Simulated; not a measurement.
# IrCs2F6, a composed functional: a self-consistent calculation at fixed positions

Program: an electronic-structure code (development build), plane waves with its own PAW datasets. The cell is strained, with displaced atoms. It was generated, and needn't be a real material.

## Input

Lengths are in Å, energies in eV and positions fractional. Keys for the starting density, mixing and convergence are left out.

```yaml
crystal:
  lattice:
    - [6.294656, -0.007811, 0.021708]
    - [-3.154092, 5.507651, 0.00301]
    - [0.017417, 0.012845, 5.058447]
  atoms:
    - { symbol: Ir, position: [0.002026, 0.003343, 0.484861] }
    - { symbol: Cs, position: [0.666964, 0.34072, 0.195915] }
    - { symbol: Cs, position: [0.314008, 0.652121, 0.804181] }
    - { symbol: F, position: [0.152853, 0.298095, 0.283717] }
    - { symbol: F, position: [0.695968, 0.855048, 0.279623] }
    - { symbol: F, position: [0.139076, 0.834651, 0.277399] }
    - { symbol: F, position: [0.297437, 0.154246, 0.709607] }
    - { symbol: F, position: [0.836441, 0.700867, 0.738454] }
    - { symbol: F, position: [0.843871, 0.143917, 0.690844] }
kpoints:
  mp_grid: { grid: [4, 3, 4], shift: [0.5, 0.0, 0.0] }
magnetization:
  spin_polarized: false
scf:
  occupations: { method: fermi_dirac, width: 0.0108 }
  lower_state_search: "off"
hamiltonian:
  pseudopotentials: { kind: paw }
  xc: { exchange: { b88: 0.11, rpbe: 0.89 }, correlation: pbe }
basis:
  ecutwfc: 420
```

## Result

- Free energy: -28180.4198 eV per cell, -3131.1578 eV per atom (its zero depends on the PAW datasets)
- Energy extrapolated to zero smearing: -28180.4123 eV per cell
- Valence electrons: 77
- k-points at the start of the run: 24
- Spin: not polarised

Electrons near each atom are the smooth valence density's integral over a sphere (radii in Å: Ir 1.40, Cs 1.40, F 0.96). The spheres may overlap, only waves up to 11 Å⁻¹ are summed, and the values aren't ionic charges.

| Atom | Electrons |
|---|---|
| Ir 1 | 16.32 |
| Cs 2 | 6.72 |
| Cs 3 | 6.72 |
| F 4 | 6.73 |
| F 5 | 6.70 |
| F 6 | 6.70 |
| F 7 | 6.70 |
| F 8 | 6.66 |
| F 9 | 6.72 |

Long-wave Fourier components of the smooth valence density, as its integral over the cell times exp(-iG·r), in electrons:

| h k l | d, Å | Re | Im |
|---|---|---|---|
| 0 1 0 | 5.504 | 18.2 | -0.13 |
| 1 -1 0 | 5.470 | 19.6 | 0.54 |
| 1 0 0 | 5.458 | 19.4 | 0.11 |
| 0 0 1 | 5.058 | -17.7 | -1.55 |
| 0 1 1 | 3.734 | -15.0 | 0.99 |
| 1 0 1 | 3.726 | -15.5 | -1.24 |
| 1 -1 1 | 3.720 | -13.6 | -1.96 |
| 0 1 -1 | 3.715 | -16.8 | 3.41 |
| 1 -1 -1 | 3.707 | -15.2 | -1.38 |
| 1 0 -1 | 3.695 | -13.8 | 1.43 |
| 1 -2 0 | 3.173 | 6.81 | 1.88 |
| 1 1 0 | 3.167 | 6.34 | 1.25 |
| 2 -1 0 | 3.147 | 6.45 | 0.12 |
| 0 2 0 | 2.752 | -8.43 | -0.84 |

This state isn't known to be the ground state.
